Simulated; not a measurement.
# B2FeFHo, PBE: a self-consistent calculation at fixed positions

Program: an electronic-structure code (development build), plane waves with its own PAW datasets. The cell is a crystal's, with a point defect. It was generated, and needn't be a real material.

## Input

Lengths are in Å, energies in eV and positions fractional. Keys for the starting density, mixing and convergence are left out.

```yaml
crystal:
  lattice:
    - [-0.019751, 3.342162, 0.002988]
    - [3.40805, -0.019751, -0.027452]
    - [1.730829, 1.657213, -4.52186]
  atoms:
    - { symbol: B, position: [0.377186, 0.37595, 0.245169] }
    - { symbol: B, position: [0.634493, 0.60848, 0.764113] }
    - { symbol: Fe, position: [0.73397, 0.249549, 0.506119] }
    - { symbol: F, position: [0.252829, 0.748131, 0.494183] }
    - { symbol: Ho, position: [0.000265, 0.99261, 0.01056] }
kpoints:
  mp_grid: { grid: [6, 6, 4], shift: [0.5, 0.5, 0.0] }
magnetization:
  spin_polarized: false
scf:
  occupations: { method: fermi_dirac }
  lower_state_search: "off"
hamiltonian:
  pseudopotentials: { kind: paw }
  xc: pbe
basis:
  ecutwfc: 420
```

## Result

- Free energy: -16913.1417 eV per cell, -3382.6283 eV per atom (its zero depends on the PAW datasets)
- Energy extrapolated to zero smearing: -16912.8221 eV per cell
- Valence electrons: 50
- k-points at the start of the run: 72
- Spin: not polarised

Electrons near each atom are the smooth valence density's integral over a sphere (radii in Å: B 1.15, Fe 1.40, F 0.96, Ho 1.40). The spheres may overlap, only waves up to 11 Å⁻¹ are summed, and the values aren't ionic charges.

| Atom | Electrons |
|---|---|
| B 1 | 2.86 |
| B 2 | 2.81 |
| Fe 3 | 16.40 |
| F 4 | 6.68 |
| Ho 5 | 19.32 |

Long-wave Fourier components of the smooth valence density, as its integral over the cell times exp(-iG·r), in electrons:

| h k l | d, Å | Re | Im |
|---|---|---|---|
| 0 0 1 | 4.509 | -2.65 | -0.83 |
| 0 1 1 | 3.205 | 12.7 | 6.20 |
| 0 1 0 | 3.171 | 11.8 | -5.94 |
| 1 0 0 | 3.135 | 10.7 | 6.43 |
| 1 0 1 | 3.132 | 12.4 | -7.21 |
| 1 -1 0 | 2.400 | -1.47 | -1.52 |
| 1 1 1 | 2.372 | -1.55 | -1.05 |
| 0 1 2 | 2.273 | 10.7 | -5.75 |
| 0 0 2 | 2.255 | 22.9 | -1.73 |
| 1 0 -1 | 2.237 | 13.1 | -3.96 |
| 0 1 -1 | 2.236 | 11.0 | 5.99 |
| 1 0 2 | 2.233 | 11.4 | 3.23 |
| 1 -1 -1 | 2.130 | 23.1 | 1.12 |
| 1 1 2 | 2.108 | 23.0 | -0.37 |

This state isn't known to be the ground state.
